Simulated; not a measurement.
# Rb2WKF6, PBE: a self-consistent calculation at fixed positions

Program: an electronic-structure code (development build), plane waves with its own PAW datasets. The cell is a known structure type with other elements put in, at an estimated volume. It was generated, and needn't be a real material.

## Input

Lengths are in Å, energies in eV and positions fractional. Keys for the starting density, mixing and convergence are left out.

```yaml
crystal:
  lattice:
    - [0.0, 4.564732, 4.564732]
    - [4.564732, 0.0, 4.564732]
    - [4.564732, 4.564732, 0.0]
  atoms:
    - { symbol: Rb, position: [0.25, 0.25, 0.25] }
    - { symbol: Rb, position: [0.75, 0.75, 0.75] }
    - { symbol: W, position: [0.0, 0.0, 0.0] }
    - { symbol: K, position: [0.5, 0.5, 0.5] }
    - { symbol: F, position: [0.784, 0.216, 0.216] }
    - { symbol: F, position: [0.216, 0.784, 0.216] }
    - { symbol: F, position: [0.216, 0.784, 0.784] }
    - { symbol: F, position: [0.784, 0.216, 0.784] }
    - { symbol: F, position: [0.216, 0.216, 0.784] }
    - { symbol: F, position: [0.784, 0.784, 0.216] }
kpoints:
  mp_grid: { grid: [4, 4, 4], shift: [0.0, 0.0, 0.0] }
magnetization:
  spin_polarized: true
  magnetic_field: -250.99
scf:
  occupations: { method: fermi_dirac }
hamiltonian:
  pseudopotentials: { kind: paw }
  xc: pbe
basis:
  ecutwfc: 420
```

## Result

- Free energy: -23315.0757 eV per cell, -2331.5076 eV per atom (its zero depends on the PAW datasets)
- Energy extrapolated to zero smearing: -23315.0551 eV per cell
- Valence electrons: 83
- k-points at the start of the run: 8
- Spin: collinear
- Total spin moment of the cell: about -3.0 μB

Electrons near each atom are the smooth valence density's integral over a sphere (radii in Å: Rb 1.40, W 1.40, K 1.40, F 0.96). The spheres may overlap, only waves up to 11 Å⁻¹ are summed, and the values aren't ionic charges. The spin moments are the program's own, from other spheres that don't overlap.

| Atom | Electrons | Spin moment, μB |
|---|---|---|
| Rb 1 | 7.44 | -0.01 |
| Rb 2 | 7.44 | -0.01 |
| W 3 | 13.20 | -1.25 |
| K 4 | 7.89 | 0.00 |
| F 5 | 6.75 | -0.05 |
| F 6 | 6.75 | -0.05 |
| F 7 | 6.75 | -0.05 |
| F 8 | 6.75 | -0.05 |
| F 9 | 6.75 | -0.05 |
| F 10 | 6.75 | -0.05 |

Long-wave Fourier components of the smooth valence density, as its integral over the cell times exp(-iG·r), in electrons:

| h k l | d, Å | Re | Im |
|---|---|---|---|
| 0 0 1 | 5.271 | 12.2 | 0.00 |
| 0 1 0 | 5.271 | 12.2 | 0.00 |
| 1 0 0 | 5.271 | 12.2 | 0.00 |
| 1 1 1 | 5.271 | 12.2 | 0.00 |
| 0 1 1 | 4.565 | 18.7 | 0.00 |
| 1 0 1 | 4.565 | 18.7 | 0.00 |
| 1 1 0 | 4.565 | 18.7 | 0.00 |
| 1 2 1 | 3.228 | 13.0 | 0.00 |
| 2 1 1 | 3.228 | 13.0 | 0.00 |
| 0 1 -1 | 3.228 | 13.0 | 0.00 |
| 1 0 -1 | 3.228 | 13.0 | 0.00 |
| 1 1 2 | 3.228 | 13.0 | 0.00 |
| 1 -1 0 | 3.228 | 13.0 | 0.00 |
| 1 1 -1 | 2.753 | 0.16 | 0.00 |

This state isn't known to be the ground state.
